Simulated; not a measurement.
# Cd2Sb2Au2Pt, a composed functional: a self-consistent calculation at fixed positions

Program: an electronic-structure code (development build), plane waves with its own PAW datasets. The cell is a crystal's, with a point defect. It was generated, and needn't be a real material.

## Input

Lengths are in Å, energies in eV and positions fractional. Keys for the starting density, mixing and convergence are left out.

```yaml
crystal:
  lattice:
    - [-6.346146, 3.176375, 3.171725]
    - [3.175291, -0.000692, 3.176852]
    - [3.173273, 3.175448, 0.001326]
  atoms:
    - { symbol: Cd, position: [0.236862, 0.767929, 0.721039] }
    - { symbol: Cd, position: [0.767497, 0.273373, 0.268726] }
    - { symbol: Sb, position: [0.987451, 0.983396, 0.981823] }
    - { symbol: Sb, position: [0.51071, 0.532259, 0.489542] }
    - { symbol: Au, position: [0.107321, 0.387512, 0.366579] }
    - { symbol: Au, position: [0.645498, 0.86143, 0.882718] }
    - { symbol: Pt, position: [0.920204, 0.721665, 0.557572] }
kpoints:
  mp_grid: { grid: [3, 5, 5], shift: [0.0, 0.0, 0.5] }
magnetization:
  spin_polarized: false
scf:
  occupations: { method: gaussian, width: 0.059 }
  lower_state_search: "off"
hamiltonian:
  pseudopotentials: { kind: paw }
  xc: { exchange: r2scan, correlation: pbe }
basis:
  ecutwfc: 500
```

## Result

- Free energy: -68387.8778 eV per cell, -9769.6968 eV per atom (its zero depends on the PAW datasets)
- Energy extrapolated to zero smearing: -68387.8758 eV per cell
- Valence electrons: 126
- k-points at the start of the run: 38
- Spin: not polarised

Electrons near each atom are the smooth valence density's integral over a sphere (radii in Å: Cd 1.40, Sb 1.40, Au 1.40, Pt 1.40). The spheres may overlap, only waves up to 11 Å⁻¹ are summed, and the values aren't ionic charges.

| Atom | Electrons |
|---|---|
| Cd 1 | 19.05 |
| Cd 2 | 19.16 |
| Sb 3 | 13.68 |
| Sb 4 | 13.19 |
| Au 5 | 18.28 |
| Au 6 | 18.23 |
| Pt 7 | 17.64 |

Long-wave Fourier components of the smooth valence density, as its integral over the cell times exp(-iG·r), in electrons:

| h k l | d, Å | Re | Im |
|---|---|---|---|
| 1 0 0 | 7.330 | 20.9 | 12.7 |
| 0 1 0 | 3.831 | -4.31 | 17.8 |
| 0 0 1 | 3.829 | -16.0 | 4.00 |
| 1 -1 -1 | 3.829 | -3.30 | 5.12 |
| 1 -1 0 | 3.668 | -5.05 | 12.2 |
| 0 1 1 | 3.667 | -11.9 | 18.4 |
| 2 0 0 | 3.665 | -2.87 | -14.7 |
| 1 0 -1 | 3.665 | -17.7 | 17.1 |
| 1 0 1 | 3.176 | 9.76 | 0.82 |
| 1 1 0 | 3.175 | 13.7 | 4.40 |
| 2 -1 -1 | 3.174 | 12.0 | 6.33 |
| 2 -1 0 | 2.914 | -1.81 | -2.59 |
| 1 1 1 | 2.914 | -5.21 | -3.68 |
| 2 0 -1 | 2.912 | -6.23 | -5.16 |

This state isn't known to be the ground state.
